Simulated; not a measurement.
# Li4Zn2Sn2Se8, r2SCAN: a self-consistent calculation at fixed positions

Program: an electronic-structure code (development build), plane waves with its own PAW datasets. The cell is strained, with displaced atoms. It was generated, and needn't be a real material.

## Input

Lengths are in Å, energies in eV and positions fractional. Keys for the starting density, mixing and convergence are left out.

```yaml
crystal:
  lattice:
    - [6.695803, -0.014211, 0.035134]
    - [-0.014945, 7.176276, 0.005018]
    - [0.036474, 0.005957, 8.479962]
  atoms:
    - { symbol: Li, position: [0.365827, 0.177495, 0.3997] }
    - { symbol: Li, position: [0.84779, 0.87987, 0.864763] }
    - { symbol: Li, position: [0.378292, 0.686747, 0.067189] }
    - { symbol: Li, position: [0.842227, 0.317334, 0.625942] }
    - { symbol: Zn, position: [0.356162, 0.692273, 0.607687] }
    - { symbol: Zn, position: [0.867955, 0.351301, 0.119066] }
    - { symbol: Sn, position: [0.848856, 0.834192, 0.377053] }
    - { symbol: Sn, position: [0.318732, 0.151331, 0.832137] }
    - { symbol: Se, position: [0.455711, 0.757786, 0.352902] }
    - { symbol: Se, position: [0.97517, 0.187954, 0.844196] }
    - { symbol: Se, position: [0.481085, 0.361339, 0.580562] }
    - { symbol: Se, position: [0.969015, 0.67119, 0.105067] }
    - { symbol: Se, position: [0.5055, 0.884506, 0.82665] }
    - { symbol: Se, position: [0.99575, 0.136399, 0.325367] }
    - { symbol: Se, position: [0.016695, 0.727674, 0.604801] }
    - { symbol: Se, position: [0.489789, 0.341637, 0.15009] }
kpoints:
  mp_grid: { grid: [3, 3, 2], shift: [0.0, 0.0, 0.0] }
magnetization:
  spin_polarized: false
scf:
  occupations: { method: fermi_dirac }
  lower_state_search: "off"
hamiltonian:
  pseudopotentials: { kind: paw }
  xc: r2scan
basis:
  ecutwfc: 500
```

## Result

- Free energy: -63385.0851 eV per cell, -3961.5678 eV per atom (its zero depends on the PAW datasets)
- Energy extrapolated to zero smearing: -63385.0842 eV per cell
- Valence electrons: 192
- k-points at the start of the run: 10
- Spin: not polarised

Electrons near each atom are the smooth valence density's integral over a sphere (radii in Å: Li 1.40, Zn 1.40, Sn 1.40, Se 1.40). The spheres may overlap, only waves up to 11 Å⁻¹ are summed, and the values aren't ionic charges.

| Atom | Electrons |
|---|---|
| Li 1 | 2.97 |
| Li 2 | 2.91 |
| Li 3 | 2.59 |
| Li 4 | 2.76 |
| Zn 5 | 11.48 |
| Zn 6 | 11.19 |
| Sn 7 | 12.29 |
| Sn 8 | 12.35 |
| Se 9 | 15.06 |
| Se 10 | 15.28 |
| Se 11 | 15.09 |
| Se 12 | 15.07 |
| Se 13 | 15.30 |
| Se 14 | 15.15 |
| Se 15 | 15.26 |
| Se 16 | 14.92 |

Long-wave Fourier components of the smooth valence density, as the integral over the cell of the density times exp(-iG·r), in electrons:

| h k l | d, Å | Re | Im |
|---|---|---|---|
| 0 0 1 | 8.480 | -8.12 | -1.86 |
| 0 1 0 | 7.176 | 4.23 | 5.11 |
| 1 0 0 | 6.696 | 2.03 | -3.37 |
| 0 1 1 | 5.482 | 2.53 | -10.6 |
| 0 1 -1 | 5.474 | -1.47 | -38.1 |
| 1 0 1 | 5.279 | 28.2 | -3.70 |
| 1 0 -1 | 5.231 | -8.98 | 19.8 |
| 1 -1 0 | 4.906 | 9.36 | -0.36 |
| 1 1 0 | 4.885 | 11.3 | -1.19 |
| 1 -1 1 | 4.258 | -16.8 | -15.4 |
| 1 1 1 | 4.248 | -17.6 | -24.7 |
| 0 0 2 | 4.240 | -14.5 | -2.93 |
| 1 -1 -1 | 4.235 | -12.4 | 5.40 |
| 1 1 -1 | 4.219 | -23.8 | -3.49 |

This state isn't known to be the ground state.
